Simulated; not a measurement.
# Sr5KHg2, PBE0: a self-consistent calculation at fixed positions

Program: an electronic-structure code (development build), plane waves with its own PAW datasets. The cell is a crystal's, with a point defect. It was generated, and needn't be a real material.

## Input

Lengths are in Å, energies in eV and positions fractional. Keys for the starting density, mixing and convergence are left out.

```yaml
crystal:
  lattice:
    - [-0.026593, 0.008807, 7.695403]
    - [6.259603, -4.355231, 3.820754]
    - [6.193343, 4.223136, -3.864472]
  atoms:
    - { symbol: Sr, position: [0.023606, 0.465411, 0.514092] }
    - { symbol: Sr, position: [0.484585, 0.006337, 0.509196] }
    - { symbol: Sr, position: [0.981086, 0.016583, 0.487893] }
    - { symbol: Sr, position: [0.542792, 0.48779, 0.056875] }
    - { symbol: K, position: [0.026675, 0.488926, 0.99714] }
    - { symbol: Hg, position: [0.480851, 0.01789, 0.996481] }
    - { symbol: Hg, position: [0.987628, 0.977183, 0.993841] }
    - { symbol: Sr, position: [0.528678, 0.479566, 0.467889] }
kpoints:
  mp_grid: { grid: [2, 2, 2], shift: [0, 0, 0] }
magnetization:
  spin_polarized: false
scf:
  occupations: { method: fermi_dirac }
hamiltonian:
  pseudopotentials: { kind: paw }
  xc: pbe0
basis:
  ecutwfc: 420
```

## Result

The hybrid ran on the mesh above. Its free energy and density were then corrected to a 3×3×3 mesh, by adding the change that a PBE run showed between the two meshes.

- Free energy: -46897.8945 eV per cell, -5862.2368 eV per atom (its zero depends on the PAW datasets)
- Valence electrons: 99
- k-points at the start of the run: 8
- Spin: not polarised

Electrons near each atom are the smooth valence density's integral over a sphere (radii in Å: Sr 1.40, K 1.40, Hg 1.40). The spheres may overlap, only waves up to 11 Å⁻¹ are summed, and the values aren't ionic charges.

| Atom | Electrons |
|---|---|
| Sr 1 | 7.96 |
| Sr 2 | 7.92 |
| Sr 3 | 7.94 |
| Sr 4 | 7.94 |
| K 5 | 7.83 |
| Hg 6 | 18.45 |
| Hg 7 | 18.44 |
| Sr 8 | 7.97 |

Long-wave Fourier components of the smooth valence density, as its integral over the cell times exp(-iG·r), in electrons:

| h k l | d, Å | Re | Im |
|---|---|---|---|
| 0 1 0 | 7.140 | 20.4 | -4.78 |
| 0 0 1 | 6.998 | 19.1 | -2.79 |
| 1 0 -1 | 6.566 | -1.10 | -4.87 |
| 1 1 0 | 6.526 | -0.12 | 1.67 |
| 0 1 1 | 6.225 | 19.8 | 7.80 |
| 1 0 0 | 5.737 | 0.03 | 0.51 |
| 1 1 -1 | 5.724 | 0.01 | 9.97 |
| 0 1 -1 | 4.293 | 19.2 | -0.93 |
| 1 -1 -1 | 4.260 | 0.89 | -1.60 |
| 1 2 0 | 4.233 | -1.06 | 8.36 |
| 1 0 -2 | 4.195 | 1.98 | -3.06 |
| 1 1 1 | 4.178 | -1.57 | -0.74 |
| 2 1 -1 | 3.848 | 17.2 | 3.83 |
| 0 2 1 | 3.768 | 18.4 | -1.35 |

This state isn't known to be the ground state.
